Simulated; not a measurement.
# Mo4Sr2, r2SCAN: a self-consistent calculation at fixed positions

Program: an electronic-structure code (development build), plane waves with its own PAW datasets. The cell is a known structure type with other elements put in, then strained and with its atoms displaced. It was generated, and needn't be a real material.

## Input

Lengths are in Å, energies in eV and positions fractional. Keys for the starting density, mixing and convergence are left out.

```yaml
crystal:
  lattice:
    - [0.096378, 4.027392, 4.085211]
    - [3.980281, 0.022984, 4.158606]
    - [4.010024, 4.130529, -0.006759]
  atoms:
    - { symbol: Mo, position: [0.625574, 0.639853, 0.597421] }
    - { symbol: Mo, position: [0.173263, 0.626094, 0.577529] }
    - { symbol: Mo, position: [0.585162, 0.653058, 0.133782] }
    - { symbol: Mo, position: [0.634536, 0.055434, 0.660738] }
    - { symbol: Sr, position: [0.954179, 0.035992, 0.022827] }
    - { symbol: Sr, position: [0.270956, 0.253715, 0.219028] }
kpoints:
  mp_grid: { grid: [4, 4, 4], shift: [0.0, 0.0, 0.0] }
magnetization:
  spin_polarized: false
scf:
  occupations: { method: tetrahedron }
  lower_state_search: "off"
hamiltonian:
  pseudopotentials: { kind: paw }
  xc: r2scan
basis:
  ecutwfc: 500
```

## Result

- Free energy: -26974.9547 eV per cell, -4495.8258 eV per atom (its zero depends on the PAW datasets)
- Valence electrons: 76
- k-points at the start of the run: 36
- Spin: not polarised

Electrons near each atom are the smooth valence density's integral over a sphere (radii in Å: Mo 1.40, Sr 1.40). The spheres may overlap, only waves up to 11 Å⁻¹ are summed, and the values aren't ionic charges.

| Atom | Electrons |
|---|---|
| Mo 1 | 12.60 |
| Mo 2 | 12.71 |
| Mo 3 | 12.78 |
| Mo 4 | 12.68 |
| Sr 5 | 8.21 |
| Sr 6 | 8.22 |

Long-wave Fourier components of the smooth valence density, as its integral over the cell times exp(-iG·r), in electrons:

| h k l | d, Å | Re | Im |
|---|---|---|---|
| 0 0 1 | 4.723 | -8.74 | 4.51 |
| 1 1 1 | 4.715 | -7.92 | -9.46 |
| 0 1 0 | 4.675 | -3.82 | 12.7 |
| 1 0 0 | 4.565 | -13.2 | 6.63 |
| 1 1 0 | 4.124 | -0.81 | 0.21 |
| 1 0 1 | 4.065 | -3.10 | 0.87 |
| 0 1 1 | 3.945 | 3.49 | -3.27 |
| 0 1 -1 | 2.925 | 9.84 | -9.39 |
| 1 1 2 | 2.877 | 8.50 | 0.12 |
| 1 2 1 | 2.875 | 9.79 | -6.61 |
| 2 1 1 | 2.867 | 8.79 | 4.93 |
| 1 0 -1 | 2.827 | 9.38 | 2.28 |
| 1 -1 0 | 2.787 | 8.40 | 10.8 |
| 1 2 0 | 2.491 | 8.22 | 13.6 |

This state isn't known to be the ground state.
